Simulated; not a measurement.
# Ge4Ni4Ce4, r2SCAN: a self-consistent calculation at fixed positions

Program: an electronic-structure code (development build), plane waves with its own PAW datasets. The cell is strained, with displaced atoms. It was generated, and needn't be a real material.

## Input

Lengths are in Å, energies in eV and positions fractional. Keys for the starting density, mixing and convergence are left out.

```yaml
crystal:
  lattice:
    - [7.221556, -0.030512, 0.161737]
    - [-0.018139, 4.276749, 0.088578]
    - [0.161536, 0.14881, 7.568773]
  atoms:
    - { symbol: Ge, position: [0.799936, 0.27825, 0.608127] }
    - { symbol: Ge, position: [0.715068, 0.792586, 0.087714] }
    - { symbol: Ge, position: [0.339432, 0.195612, 0.914581] }
    - { symbol: Ge, position: [0.203696, 0.729014, 0.415524] }
    - { symbol: Ni, position: [0.208589, 0.185228, 0.591467] }
    - { symbol: Ni, position: [0.319117, 0.787731, 0.062226] }
    - { symbol: Ni, position: [0.728012, 0.291714, 0.891589] }
    - { symbol: Ni, position: [0.836155, 0.752233, 0.386479] }
    - { symbol: Ce, position: [0.979545, 0.211026, 0.19711] }
    - { symbol: Ce, position: [0.541689, 0.684993, 0.718021] }
    - { symbol: Ce, position: [0.516198, 0.280903, 0.2952] }
    - { symbol: Ce, position: [0.002948, 0.779523, 0.776893] }
kpoints:
  mp_grid: { grid: [3, 4, 3], shift: [0.0, 0.0, 0.0] }
magnetization:
  spin_polarized: false
scf:
  occupations: { method: cold, width: 0.0494 }
  lower_state_search: standard
hamiltonian:
  pseudopotentials: { kind: paw }
  xc: r2scan
basis:
  ecutwfc: 500
```

## Result

- Free energy: -66957.3926 eV per cell, -5579.7827 eV per atom (its zero depends on the PAW datasets)
- Energy extrapolated to zero smearing: -66957.3929 eV per cell
- Valence electrons: 176
- k-points at the start of the run: 19
- Spin: not polarised

Electrons near each atom are the smooth valence density's integral over a sphere (radii in Å: Ge 1.40, Ni 1.38, Ce 1.40). The spheres may overlap, only waves up to 11 Å⁻¹ are summed, and the values aren't ionic charges.

| Atom | Electrons |
|---|---|
| Ge 1 | 13.38 |
| Ge 2 | 13.25 |
| Ge 3 | 13.38 |
| Ge 4 | 13.08 |
| Ni 5 | 17.64 |
| Ni 6 | 17.82 |
| Ni 7 | 18.00 |
| Ni 8 | 17.74 |
| Ce 9 | 9.41 |
| Ce 10 | 9.48 |
| Ce 11 | 9.34 |
| Ce 12 | 9.42 |

Long-wave Fourier components of the smooth valence density, as its integral over the cell times exp(-iG·r), in electrons:

| h k l | d, Å | Re | Im |
|---|---|---|---|
| 0 0 1 | 7.559 | 2.89 | 4.44 |
| 1 0 0 | 7.216 | 1.95 | 5.81 |
| 1 0 1 | 5.338 | -23.6 | 0.57 |
| 1 0 -1 | 5.108 | -23.7 | 6.39 |
| 0 1 0 | 4.274 | 8.21 | 1.40 |
| 0 1 1 | 3.787 | 36.7 | -1.20 |
| 0 0 2 | 3.779 | 17.7 | 3.02 |
| 1 -1 0 | 3.693 | 0.29 | -17.6 |
| 1 1 0 | 3.662 | 6.33 | -10.2 |
| 0 1 -1 | 3.657 | -27.1 | 3.70 |
| 2 0 0 | 3.608 | -52.8 | 15.6 |
| 1 0 2 | 3.410 | -15.9 | -14.5 |
| 1 1 1 | 3.372 | 19.9 | -0.29 |
| 1 -1 -1 | 3.335 | -22.1 | 7.53 |

This state isn't known to be the ground state.
